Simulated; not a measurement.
# Na5P2, PBE: a self-consistent calculation at fixed positions

Program: an electronic-structure code (development build), plane waves with its own PAW datasets. The cell is a crystal's, with a point defect. It was generated, and needn't be a real material.

## Input

Lengths are in Å, energies in eV and positions fractional. Keys for the starting density, mixing and convergence are left out.

```yaml
crystal:
  lattice:
    - [2.494043, 4.20349, -0.054822]
    - [-2.381948, 4.138772, 0.054044]
    - [-0.193216, -0.000797, 9.110578]
  atoms:
    - { symbol: Na, position: [0.006262, 0.015951, 0.754242] }
    - { symbol: Na, position: [0.338643, 0.326934, 0.579512] }
    - { symbol: Na, position: [0.687725, 0.671386, 0.089457] }
    - { symbol: Na, position: [0.374059, 0.331154, 0.927801] }
    - { symbol: Na, position: [0.668219, 0.667389, 0.427703] }
    - { symbol: P, position: [0.346208, 0.326305, 0.241166] }
    - { symbol: P, position: [0.713101, 0.642121, 0.752706] }
kpoints:
  mp_grid: { grid: [4, 4, 2], shift: [0.5, 0.5, 0.5] }
magnetization:
  spin_polarized: false
scf:
  occupations: { method: fermi_dirac }
  lower_state_search: "off"
hamiltonian:
  pseudopotentials: { kind: paw }
  xc: pbe
basis:
  ecutwfc: 420
```

## Result

- Free energy: -8944.5546 eV per cell, -1277.7935 eV per atom (its zero depends on the PAW datasets)
- Energy extrapolated to zero smearing: -8944.4818 eV per cell
- Valence electrons: 55
- k-points at the start of the run: 16
- Spin: not polarised

Electrons near each atom are the smooth valence density's integral over a sphere (radii in Å: Na 1.40, P 1.39). The spheres may overlap, only waves up to 11 Å⁻¹ are summed, and the values aren't ionic charges.

| Atom | Electrons |
|---|---|
| Na 1 | 8.40 |
| Na 2 | 8.26 |
| Na 3 | 8.25 |
| Na 4 | 8.29 |
| Na 5 | 8.24 |
| P 6 | 4.10 |
| P 7 | 4.32 |

Long-wave Fourier components of the smooth valence density, as its integral over the cell times exp(-iG·r), in electrons:

| h k l | d, Å | Re | Im |
|---|---|---|---|
| 0 0 1 | 9.104 | 0.30 | 8.10 |
| 0 0 2 | 4.552 | 2.16 | -1.13 |
| 1 0 0 | 4.256 | -10.8 | 2.03 |
| 1 1 0 | 4.170 | -10.4 | 0.64 |
| 0 1 0 | 4.158 | -10.3 | -1.11 |
| 1 0 -1 | 3.913 | -6.93 | -6.48 |
| 0 1 1 | 3.837 | 8.22 | 6.44 |
| 1 0 1 | 3.801 | 6.54 | 7.72 |
| 1 1 1 | 3.792 | -5.14 | 9.77 |
| 1 1 -1 | 3.790 | 7.04 | -6.41 |
| 0 1 -1 | 3.730 | -7.95 | -7.26 |
| 1 0 -2 | 3.169 | -13.1 | 0.72 |
| 0 1 2 | 3.129 | -11.7 | 0.83 |
| 1 1 2 | 3.076 | -11.7 | 5.07 |

This state isn't known to be the ground state.
